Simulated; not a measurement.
# Rh8B4, PBE: a self-consistent calculation at fixed positions

Program: an electronic-structure code (development build), plane waves with its own PAW datasets. The cell is strained, with displaced atoms. It was generated, and needn't be a real material.

## Input

Lengths are in Å, energies in eV and positions fractional. Keys for the starting density, mixing and convergence are left out.

```yaml
crystal:
  lattice:
    - [5.521278, 0.000262, -0.003409]
    - [0.000192, 4.052944, -0.001884]
    - [-0.00468, -0.003523, 7.568998]
  atoms:
    - { symbol: Rh, position: [0.109125, 0.263823, 0.572383] }
    - { symbol: Rh, position: [0.365398, 0.738719, 0.083394] }
    - { symbol: Rh, position: [0.592448, 0.262493, 0.931451] }
    - { symbol: Rh, position: [0.909072, 0.76284, 0.419683] }
    - { symbol: Rh, position: [0.033299, 0.242548, 0.146361] }
    - { symbol: Rh, position: [0.465933, 0.783187, 0.699433] }
    - { symbol: Rh, position: [0.529132, 0.190488, 0.264333] }
    - { symbol: Rh, position: [0.947026, 0.74714, 0.789437] }
    - { symbol: B, position: [0.72553, 0.319983, 0.605975] }
    - { symbol: B, position: [0.738079, 0.761004, 0.108765] }
    - { symbol: B, position: [0.240571, 0.277284, 0.905411] }
    - { symbol: B, position: [0.261587, 0.792968, 0.384968] }
kpoints:
  mp_grid: { grid: [3, 5, 3], shift: [0.0, 0.0, 0.5] }
magnetization:
  spin_polarized: false
scf:
  occupations: { method: fermi_dirac }
  lower_state_search: "off"
hamiltonian:
  pseudopotentials: { kind: paw }
  xc: pbe
basis:
  ecutwfc: 420
```

## Result

- Free energy: -51842.7722 eV per cell, -4320.2310 eV per atom (its zero depends on the PAW datasets)
- Energy extrapolated to zero smearing: -51842.5541 eV per cell
- Valence electrons: 148
- k-points at the start of the run: 23
- Spin: not polarised

Electrons near each atom are the smooth valence density's integral over a sphere (radii in Å: Rh 1.40, B 1.15). The spheres may overlap, only waves up to 11 Å⁻¹ are summed, and the values aren't ionic charges.

| Atom | Electrons |
|---|---|
| Rh 1 | 16.23 |
| Rh 2 | 16.50 |
| Rh 3 | 16.47 |
| Rh 4 | 16.33 |
| Rh 5 | 16.10 |
| Rh 6 | 15.99 |
| Rh 7 | 16.18 |
| Rh 8 | 15.98 |
| B 9 | 2.40 |
| B 10 | 2.54 |
| B 11 | 2.76 |
| B 12 | 2.64 |

Long-wave Fourier components of the smooth valence density, as its integral over the cell times exp(-iG·r), in electrons:

| h k l | d, Å | Re | Im |
|---|---|---|---|
| 0 0 1 | 7.569 | 7.22 | -0.28 |
| 1 0 0 | 5.521 | 0.62 | -3.04 |
| 1 0 -1 | 4.463 | -18.3 | -2.34 |
| 1 0 1 | 4.458 | -23.1 | 0.64 |
| 0 1 0 | 4.053 | 5.32 | 0.78 |
| 0 0 2 | 3.784 | -6.32 | -12.0 |
| 0 1 -1 | 3.574 | 15.3 | -2.87 |
| 0 1 1 | 3.572 | -20.0 | -12.0 |
| 1 1 0 | 3.267 | -5.38 | 2.44 |
| 1 -1 0 | 3.267 | -4.16 | -1.09 |
| 1 0 -2 | 3.123 | 30.4 | -3.82 |
| 1 0 2 | 3.120 | -14.8 | -4.28 |
| 1 1 -1 | 3.001 | 15.0 | 2.27 |
| 1 -1 1 | 3.000 | -14.2 | 4.06 |

This state isn't known to be the ground state.
